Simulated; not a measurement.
# C3Pd3Cs3, a composed functional: a self-consistent calculation at fixed positions

Program: an electronic-structure code (development build), plane waves with its own PAW datasets. The cell is a known structure type with other elements put in, then strained and with its atoms displaced. It was generated, and needn't be a real material.

## Input

Lengths are in Å, energies in eV and positions fractional. Keys for the starting density, mixing and convergence are left out.

```yaml
crystal:
  lattice:
    - [4.002586, 6.890766, 0.023328]
    - [-3.630029, 6.67567, 0.008684]
    - [0.00789, 0.009958, 4.160688]
  atoms:
    - { symbol: C, position: [0.325449, 0.352832, 0.996217] }
    - { symbol: C, position: [0.663558, 0.657527, 0.006953] }
    - { symbol: C, position: [0.012222, 0.998736, 0.476311] }
    - { symbol: Pd, position: [0.257296, 0.732104, 0.999458] }
    - { symbol: Pd, position: [0.715533, 0.036288, 0.97866] }
    - { symbol: Pd, position: [0.98598, 0.267973, 0.009919] }
    - { symbol: Cs, position: [0.598648, 0.42702, 0.472743] }
    - { symbol: Cs, position: [0.406772, 0.982018, 0.489702] }
    - { symbol: Cs, position: [0.99242, 0.60293, 0.485492] }
kpoints:
  mp_grid: { grid: [3, 3, 4], shift: [0.0, 0.0, 0.0] }
magnetization:
  spin_polarized: false
scf:
  occupations: { method: fermi_dirac }
  lower_state_search: "off"
hamiltonian:
  pseudopotentials: { kind: paw }
  xc: { exchange: { b88: 0.54, slater: 0.46 }, correlation: pbe }
basis:
  ecutwfc: 420
```

## Result

- Free energy: -38149.4212 eV per cell, -4238.8246 eV per atom (its zero depends on the PAW datasets)
- Energy extrapolated to zero smearing: -38149.2322 eV per cell
- Valence electrons: 93
- k-points at the start of the run: 19
- Spin: not polarised

Electrons near each atom are the smooth valence density's integral over a sphere (radii in Å: C 1.06, Pd 1.40, Cs 1.40). The spheres may overlap, only waves up to 11 Å⁻¹ are summed, and the values aren't ionic charges.

| Atom | Electrons |
|---|---|
| C 1 | 3.04 |
| C 2 | 3.08 |
| C 3 | 2.98 |
| Pd 4 | 16.93 |
| Pd 5 | 16.90 |
| Pd 6 | 16.91 |
| Cs 7 | 6.71 |
| Cs 8 | 6.70 |
| Cs 9 | 6.69 |

Long-wave Fourier components of the smooth valence density, as its integral over the cell times exp(-iG·r), in electrons:

| h k l | d, Å | Re | Im |
|---|---|---|---|
| 1 0 0 | 6.808 | 7.56 | 1.24 |
| 1 1 0 | 6.775 | 12.4 | -0.84 |
| 0 1 0 | 6.492 | 6.80 | -1.64 |
| 0 0 1 | 4.161 | 30.9 | -1.04 |
| 2 1 0 | 3.984 | -9.80 | -20.7 |
| 1 -1 0 | 3.812 | -18.9 | 19.2 |
| 1 2 0 | 3.795 | -10.2 | 19.5 |
| 1 0 1 | 3.559 | 5.78 | -0.53 |
| 1 1 1 | 3.553 | 7.58 | 1.45 |
| 1 0 -1 | 3.541 | 8.16 | 1.75 |
| 1 1 -1 | 3.538 | 13.2 | 2.32 |
| 0 1 -1 | 3.504 | 7.05 | -5.94 |
| 0 1 1 | 3.502 | 6.35 | -1.83 |
| 2 0 0 | 3.404 | -5.50 | -2.26 |

This state isn't known to be the ground state.
